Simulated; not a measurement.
# Yb2Cu2Sb6, a composed functional: a self-consistent calculation at fixed positions

Program: an electronic-structure code (development build), plane waves with its own PAW datasets. The cell is a known structure type with other elements put in, at an estimated volume. It was generated, and needn't be a real material.

## Input

Lengths are in Å, energies in eV and positions fractional. Keys for the starting density, mixing and convergence are left out.

```yaml
crystal:
  lattice:
    - [0.0, 4.549723, 0.0]
    - [6.389016, -2.274862, 0.0]
    - [3.23461, 0.0, -8.49998]
  atoms:
    - { symbol: Yb, position: [0.0, 0.0, 0.5] }
    - { symbol: Yb, position: [0.0, 0.0, 0.0] }
    - { symbol: Cu, position: [0.3893, 0.7786, 0.8058] }
    - { symbol: Cu, position: [0.6107, 0.2214, 0.1942] }
    - { symbol: Sb, position: [0.7504, 0.5008, 0.875] }
    - { symbol: Sb, position: [0.2496, 0.4992, 0.125] }
    - { symbol: Sb, position: [0.25, 0.5, 0.6249] }
    - { symbol: Sb, position: [0.75, 0.5, 0.3751] }
    - { symbol: Sb, position: [0.389, 0.778, 0.3053] }
    - { symbol: Sb, position: [0.611, 0.222, 0.6947] }
kpoints:
  mp_grid: { grid: [4, 3, 2], shift: [0.5, 0.5, 0.5] }
magnetization:
  spin_polarized: false
scf:
  occupations: { method: fermi_dirac }
  lower_state_search: "off"
hamiltonian:
  pseudopotentials: { kind: paw }
  xc: { exchange: { rpbe: 0.25, b88: 0.75 }, correlation: pbesol }
basis:
  ecutwfc: 420
```

## Result

- Free energy: -80021.0273 eV per cell, -8002.1027 eV per atom (its zero depends on the PAW datasets)
- Energy extrapolated to zero smearing: -80020.9252 eV per cell
- Valence electrons: 176
- k-points at the start of the run: 12
- Spin: not polarised

Electrons near each atom are the smooth valence density's integral over a sphere (radii in Å: Yb 1.40, Cu 1.40, Sb 1.40). The spheres may overlap, only waves up to 11 Å⁻¹ are summed, and the values aren't ionic charges.

| Atom | Electrons |
|---|---|
| Yb 1 | 21.93 |
| Yb 2 | 21.92 |
| Cu 3 | 18.43 |
| Cu 4 | 18.43 |
| Sb 5 | 13.11 |
| Sb 6 | 13.11 |
| Sb 7 | 13.22 |
| Sb 8 | 13.22 |
| Sb 9 | 13.30 |
| Sb 10 | 13.30 |

Long-wave Fourier components of the smooth valence density, as its integral over the cell times exp(-iG·r), in electrons:

| h k l | d, Å | Re | Im |
|---|---|---|---|
| 0 0 1 | 8.500 | 3.13 | 0.00 |
| 0 1 1 | 5.990 | -8.32 | 0.00 |
| 0 1 0 | 5.971 | 2.18 | 0.00 |
| 1 0 0 | 4.252 | -3.86 | 0.00 |
| 1 -1 0 | 4.252 | -3.85 | 0.00 |
| 0 0 2 | 4.250 | -3.84 | 0.00 |
| 0 1 2 | 4.249 | -4.15 | 0.00 |
| 0 1 -1 | 4.229 | 10.6 | 0.00 |
| 1 0 1 | 4.011 | 3.54 | 0.00 |
| 1 -1 -1 | 4.011 | 3.55 | 0.00 |
| 1 0 -1 | 3.623 | -9.48 | 0.00 |
| 1 -1 1 | 3.623 | -9.49 | 0.00 |
| 1 0 2 | 3.216 | 45.4 | 0.00 |
| 1 -1 -2 | 3.216 | 45.4 | 0.00 |

This state isn't known to be the ground state.
